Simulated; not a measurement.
# Ta2Cu2N4, PBE +U: a self-consistent calculation at fixed positions

Program: an electronic-structure code (development build), plane waves with its own PAW datasets. The cell matches entry 4030363 of the Crystallography Open Database, at 1.008 times its volume per atom.

## Input

Lengths are in Å, energies in eV and positions fractional. Keys for the starting density, mixing and convergence are left out.

```yaml
crystal:
  lattice:
    - [1.57239528, 0.90782763, 5.82896357]
    - [-1.57239528, 0.90782763, 5.82896357]
    - [0.0, -3.63129046, 11.65792714]
  atoms:
    - { symbol: Ta, position: [0.5, 0.5, 0.25] }
    - { symbol: Ta, position: [0.5, 0.5, 0.75] }
    - { symbol: Cu, position: [0.0, 0.0, 0.0] }
    - { symbol: Cu, position: [0.0, 0.0, 0.5] }
    - { symbol: "N", position: [0.119, 0.119, 0.0595] }
    - { symbol: "N", position: [0.119, 0.119, 0.5595] }
    - { symbol: "N", position: [0.881, 0.881, 0.4405] }
    - { symbol: "N", position: [0.881, 0.881, 0.9405] }
kpoints:
  mp_grid: { grid: [7, 7, 4], shift: [0.0, 0.0, 0.5] }
magnetization:
  spin_polarized: true
scf:
  occupations: { method: cold, width: 0.0495 }
hamiltonian:
  pseudopotentials: { kind: paw }
  xc: pbe
  hubbard:
    projectors: all-electron-ortho-atomic
    sites: [{ species: Cu, l: d, u_eff: 6.99 }]
basis:
  ecutwfc: 420
```

## Result

- Free energy: -34650.7869 eV per cell, -4331.3484 eV per atom (its zero depends on the PAW datasets)
- Energy extrapolated to zero smearing: -34650.7869 eV per cell
- Valence electrons: 84
- k-points at the start of the run: 56
- Spin: collinear, with every site's spin moment under 0.01 μB

Electrons near each atom are the smooth valence density's integral over a sphere (radii in Å: Ta 1.40, Cu 1.40, N 1.02). The spheres may overlap, only waves up to 11 Å⁻¹ are summed, and the values aren't ionic charges.

| Atom | Electrons |
|---|---|
| Ta 1 | 12.16 |
| Ta 2 | 12.16 |
| Cu 3 | 18.41 |
| Cu 4 | 18.41 |
| N 5 | 5.21 |
| N 6 | 5.21 |
| N 7 | 5.21 |
| N 8 | 5.21 |

Long-wave Fourier components of the smooth valence density, as its integral over the cell times exp(-iG·r), in electrons:

| h k l | d, Å | Re | Im |
|---|---|---|---|
| 1 1 2 | 5.829 | 2.69 | 0.00 |
| 2 2 4 | 2.914 | 38.4 | 0.00 |
| 0 0 2 | 2.691 | 25.7 | 0.00 |
| 0 1 0 | 2.691 | 25.7 | 0.00 |
| 1 0 0 | 2.691 | 25.7 | 0.00 |
| 1 1 0 | 2.600 | 38.9 | 0.00 |
| 0 1 2 | 2.600 | 38.9 | 0.00 |
| 1 0 2 | 2.600 | 38.9 | 0.00 |
| 1 1 4 | 2.312 | 24.0 | 0.00 |
| 1 2 2 | 2.312 | 24.0 | 0.00 |
| 2 1 2 | 2.312 | 24.0 | 0.00 |
| 2 2 2 | 2.149 | 8.20 | 0.00 |
| 2 1 4 | 2.149 | 8.20 | 0.00 |
| 1 2 4 | 2.149 | 8.20 | 0.00 |

This state isn't known to be the ground state.
